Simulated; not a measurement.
# Se4Cu4, PBE: a self-consistent calculation at fixed positions

Program: an electronic-structure code (development build), plane waves with its own PAW datasets. The cell is a known structure type with other elements put in, then strained and with its atoms displaced. It was generated, and needn't be a real material.

## Input

Lengths are in Å, energies in eV and positions fractional. Keys for the starting density, mixing and convergence are left out.

```yaml
crystal:
  lattice:
    - [-0.150754, 5.574187, 0.135675]
    - [5.716177, -0.150754, -0.098342]
    - [2.878322, 2.579809, -5.600807]
  atoms:
    - { symbol: Se, position: [0.37361, 0.379864, 0.755598] }
    - { symbol: Se, position: [0.612486, 0.134679, 0.248522] }
    - { symbol: Se, position: [0.876288, 0.862598, 0.755192] }
    - { symbol: Se, position: [0.133703, 0.632748, 0.25101] }
    - { symbol: Cu, position: [0.008025, 0.0097, 0.996702] }
    - { symbol: Cu, position: [0.743867, 0.242102, 0.507374] }
    - { symbol: Cu, position: [0.500665, 0.493894, 0.000429] }
    - { symbol: Cu, position: [0.238428, 0.749189, 0.508409] }
kpoints:
  mp_grid: { grid: [4, 4, 3], shift: [0.5, 0.0, 0.0] }
magnetization:
  spin_polarized: true
  magnetic_field: 7.47
scf:
  occupations: { method: fermi_dirac }
hamiltonian:
  pseudopotentials: { kind: paw }
  xc: pbe
basis:
  ecutwfc: 420
```

## Result

- Free energy: -48377.7896 eV per cell, -6047.2237 eV per atom (its zero depends on the PAW datasets)
- Energy extrapolated to zero smearing: -48377.6714 eV per cell
- Valence electrons: 140
- k-points at the start of the run: 24
- Spin: collinear, with every site's spin moment under 0.01 μB

Electrons near each atom are the smooth valence density's integral over a sphere (radii in Å: Se 1.40, Cu 1.40). The spheres may overlap, only waves up to 11 Å⁻¹ are summed, and the values aren't ionic charges.

| Atom | Electrons |
|---|---|
| Se 1 | 15.03 |
| Se 2 | 15.01 |
| Se 3 | 15.00 |
| Se 4 | 14.98 |
| Cu 5 | 18.44 |
| Cu 6 | 18.38 |
| Cu 7 | 18.60 |
| Cu 8 | 18.53 |

Long-wave Fourier components of the smooth valence density, as the integral over the cell of the density times exp(-iG·r), in electrons:

| h k l | d, Å | Re | Im |
|---|---|---|---|
| 0 0 1 | 5.612 | 1.03 | 2.01 |
| 0 1 1 | 5.155 | -1.94 | -2.38 |
| 1 0 0 | 5.080 | -0.55 | -2.23 |
| 0 1 0 | 5.023 | -0.46 | -0.76 |
| 1 0 1 | 4.895 | -1.78 | 1.15 |
| 1 -1 0 | 4.092 | 0.09 | -3.74 |
| 1 1 1 | 3.884 | -0.11 | -2.80 |
| 1 -1 -1 | 3.401 | 62.7 | -45.0 |
| 1 -1 1 | 3.220 | 59.5 | 44.2 |
| 1 1 0 | 3.210 | 59.9 | 46.4 |
| 1 1 2 | 3.178 | 57.5 | -45.9 |
| 0 1 2 | 3.177 | 1.57 | -1.93 |
| 1 0 -1 | 3.174 | 0.15 | -2.20 |
| 0 1 -1 | 3.084 | 0.39 | -1.21 |

This state isn't known to be the ground state.
